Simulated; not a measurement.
# FeMn2I6, PBEsol: a self-consistent calculation at fixed positions

Program: an electronic-structure code (development build), plane waves with its own PAW datasets. The cell is a known structure type with other elements put in, at an estimated volume. It was generated, and needn't be a real material.

## Input

Lengths are in Å, energies in eV and positions fractional. Keys for the starting density, mixing and convergence are left out.

```yaml
crystal:
  lattice:
    - [-4.16060465, 4.16060465, 4.27773289]
    - [4.16060465, -4.16060465, 4.27773289]
    - [4.16060465, 4.16060465, -4.27773289]
  atoms:
    - { symbol: Fe, position: [0.0, 0.0, 0.0] }
    - { symbol: Mn, position: [0.75, 0.25, 0.5] }
    - { symbol: Mn, position: [0.25, 0.75, 0.5] }
    - { symbol: I, position: [0.79379, 0.79379, 0.58758] }
    - { symbol: I, position: [0.79379, 0.20621, 0.0] }
    - { symbol: I, position: [0.20621, 0.20621, 0.41242] }
    - { symbol: I, position: [0.20621, 0.79379, 0.0] }
    - { symbol: I, position: [0.65006, 0.65006, 0.0] }
    - { symbol: I, position: [0.34994, 0.34994, 0.0] }
kpoints:
  mp_grid: { grid: [3, 3, 3], shift: [0.5, 0.5, 0.5] }
magnetization:
  spin_polarized: false
scf:
  occupations: { method: fermi_dirac }
  lower_state_search: "off"
hamiltonian:
  pseudopotentials: { kind: paw }
  xc: pbesol
basis:
  ecutwfc: 420
```

## Result

- Free energy: -56767.4877 eV per cell, -6307.4986 eV per atom (its zero depends on the PAW datasets)
- Energy extrapolated to zero smearing: -56766.8652 eV per cell
- Valence electrons: 148
- k-points at the start of the run: 6
- Spin: not polarised

Electrons near each atom are the smooth valence density's integral over a sphere (radii in Å: Fe 1.40, Mn 1.40, I 1.40). The spheres may overlap, only waves up to 11 Å⁻¹ are summed, and the values aren't ionic charges.

| Atom | Electrons |
|---|---|
| Fe 1 | 16.06 |
| Mn 2 | 13.57 |
| Mn 3 | 13.57 |
| I 4 | 15.07 |
| I 5 | 15.07 |
| I 6 | 15.07 |
| I 7 | 15.07 |
| I 8 | 15.12 |
| I 9 | 15.12 |

Long-wave Fourier components of the smooth valence density, as its integral over the cell times exp(-iG·r), in electrons:

| h k l | d, Å | Re | Im |
|---|---|---|---|
| 0 1 0 | 5.965 | 13.2 | 0.00 |
| 0 1 -1 | 5.965 | 13.2 | 0.00 |
| 1 0 0 | 5.965 | 13.2 | 0.00 |
| 1 0 -1 | 5.965 | 13.2 | 0.00 |
| 0 0 1 | 5.884 | 21.3 | 0.00 |
| 1 -1 0 | 5.884 | 21.3 | 0.00 |
| 1 1 -1 | 4.278 | 32.3 | 0.00 |
| 1 -1 1 | 4.161 | 19.4 | 0.00 |
| 1 -1 -1 | 4.161 | 19.4 | 0.00 |
| 0 2 -1 | 3.460 | 30.8 | 0.00 |
| 1 1 0 | 3.460 | 30.8 | 0.00 |
| 1 1 -2 | 3.460 | 30.8 | 0.00 |
| 2 0 -1 | 3.460 | 30.8 | 0.00 |
| 0 1 1 | 3.413 | -11.2 | 0.00 |

This state isn't known to be the ground state.
